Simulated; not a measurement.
# AgCoS2, a composed functional: a self-consistent calculation at fixed positions

Program: an electronic-structure code (development build), plane waves with its own PAW datasets. The cell is a known structure type with other elements put in, at an estimated volume. It was generated, and needn't be a real material.

## Input

Lengths are in Å, energies in eV and positions fractional. Keys for the starting density, mixing and convergence are left out.

```yaml
crystal:
  lattice:
    - [3.429345, 0.0, 0.0]
    - [-1.714672, 2.969901, 0.0]
    - [0.0, 0.0, 6.701919]
  atoms:
    - { symbol: Ag, position: [0.3333, 0.6667, 0.545] }
    - { symbol: Co, position: [0.0, 0.0, 0.0], spin: 3.0 }
    - { symbol: S, position: [0.3333, 0.6667, 0.186] }
    - { symbol: S, position: [0.6667, 0.3333, 0.814] }
kpoints:
  mp_grid: { grid: [6, 6, 3], shift: [0, 0, 0] }
magnetization:
  spin_polarized: true
scf:
  occupations: { method: cold, width: 0.0203 }
hamiltonian:
  pseudopotentials: { kind: paw }
  xc: { exchange: pbe, correlation: pbe, exx: { coeff: 0.444 } }
basis:
  ecutwfc: 420
```

## Result

- Free energy: -14526.9002 eV per cell, -3631.7250 eV per atom (its zero depends on the PAW datasets)
- Energy extrapolated to zero smearing: -14526.9001 eV per cell
- Valence electrons: 48
- k-points at the start of the run: 34
- Spin: collinear
- Total spin moment of the cell: about 2.0 μB

Electrons near each atom are the smooth valence density's integral over a sphere (radii in Å: Ag 1.40, Co 1.39, S 1.32). The spheres may overlap, only waves up to 11 Å⁻¹ are summed, and the values aren't ionic charges. The spin moments are the program's own, from other spheres that don't overlap.

| Atom | Electrons | Spin moment, μB |
|---|---|---|
| Ag 1 | 18.07 | -0.03 |
| Co 2 | 16.69 | 2.45 |
| S 3 | 5.46 | -0.25 |
| S 4 | 5.51 | -0.17 |

Long-wave Fourier components of the smooth valence density, as its integral over the cell times exp(-iG·r), in electrons:

| h k l | d, Å | Re | Im |
|---|---|---|---|
| 0 0 1 | 6.702 | 3.13 | 4.82 |
| 0 0 2 | 3.351 | 20.3 | -7.26 |
| 0 1 0 | 2.970 | 3.52 | 10.9 |
| 1 0 0 | 2.970 | 3.52 | -10.9 |
| 1 -1 0 | 2.970 | 3.51 | 10.9 |
| 0 1 1 | 2.715 | 17.2 | -11.4 |
| 0 1 -1 | 2.715 | 16.0 | -8.12 |
| 1 0 1 | 2.715 | 16.0 | 8.12 |
| 1 0 -1 | 2.715 | 17.2 | 11.4 |
| 1 -1 1 | 2.715 | 17.2 | -11.4 |
| 1 -1 -1 | 2.715 | 16.0 | -8.11 |
| 0 0 3 | 2.234 | 1.69 | 7.22 |
| 0 1 2 | 2.223 | 13.2 | 9.66 |
| 0 1 -2 | 2.223 | 1.12 | 4.50 |

A later search on this cell and these settings reached a state 10 meV per atom lower, so the state above isn't the ground state.
